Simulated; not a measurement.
# Ge2YbRu2, r2SCAN: a self-consistent calculation at fixed positions

Program: an electronic-structure code (development build), plane waves with its own PAW datasets. The cell is a known structure type with other elements put in, at an estimated volume. It was generated, and needn't be a real material.

## Input

Lengths are in Å, energies in eV and positions fractional. Keys for the starting density, mixing and convergence are left out.

```yaml
crystal:
  lattice:
    - [0.0, 4.124228, 0.0]
    - [4.124228, 0.0, 0.0]
    - [2.062114, 2.062114, -5.109596]
  atoms:
    - { symbol: Ge, position: [0.375, 0.375, 0.25] }
    - { symbol: Ge, position: [0.625, 0.625, 0.75] }
    - { symbol: Yb, position: [0.0, 0.0, 0.0] }
    - { symbol: Ru, position: [0.75, 0.25, 0.5] }
    - { symbol: Ru, position: [0.25, 0.75, 0.5] }
kpoints:
  mp_grid: { grid: [5, 5, 4], shift: [0.0, 0.0, 0.0] }
magnetization:
  spin_polarized: false
scf:
  occupations: { method: fermi_dirac }
  lower_state_search: standard
hamiltonian:
  pseudopotentials: { kind: paw }
  xc: r2scan
basis:
  ecutwfc: 500
```

## Result

- Free energy: -34196.1451 eV per cell, -6839.2290 eV per atom (its zero depends on the PAW datasets)
- Energy extrapolated to zero smearing: -34196.0433 eV per cell
- Valence electrons: 84
- k-points at the start of the run: 33
- Spin: not polarised

Electrons near each atom are the smooth valence density's integral over a sphere (radii in Å: Ge 1.40, Yb 1.40, Ru 1.40). The spheres may overlap, only waves up to 11 Å⁻¹ are summed, and the values aren't ionic charges.

| Atom | Electrons |
|---|---|
| Ge 1 | 13.56 |
| Ge 2 | 13.56 |
| Yb 3 | 22.05 |
| Ru 4 | 15.39 |
| Ru 5 | 15.39 |

Long-wave Fourier components of the smooth valence density, as its integral over the cell times exp(-iG·r), in electrons:

| h k l | d, Å | Re | Im |
|---|---|---|---|
| 0 0 1 | 5.110 | -6.23 | 0.00 |
| 0 1 0 | 3.825 | 3.11 | 0.00 |
| 0 1 1 | 3.825 | 3.11 | 0.00 |
| 1 0 0 | 3.825 | 3.11 | 0.00 |
| 1 0 1 | 3.825 | 3.11 | 0.00 |
| 1 1 1 | 2.916 | 16.4 | 0.00 |
| 1 -1 0 | 2.916 | 16.4 | 0.00 |
| 0 1 2 | 2.626 | 27.7 | 0.00 |
| 0 1 -1 | 2.626 | 27.7 | 0.00 |
| 1 0 2 | 2.626 | 27.7 | 0.00 |
| 1 0 -1 | 2.626 | 27.7 | 0.00 |
| 0 0 2 | 2.555 | 13.4 | 0.00 |
| 1 1 0 | 2.533 | 30.9 | 0.00 |
| 1 1 2 | 2.533 | 30.9 | 0.00 |

This state isn't known to be the ground state.
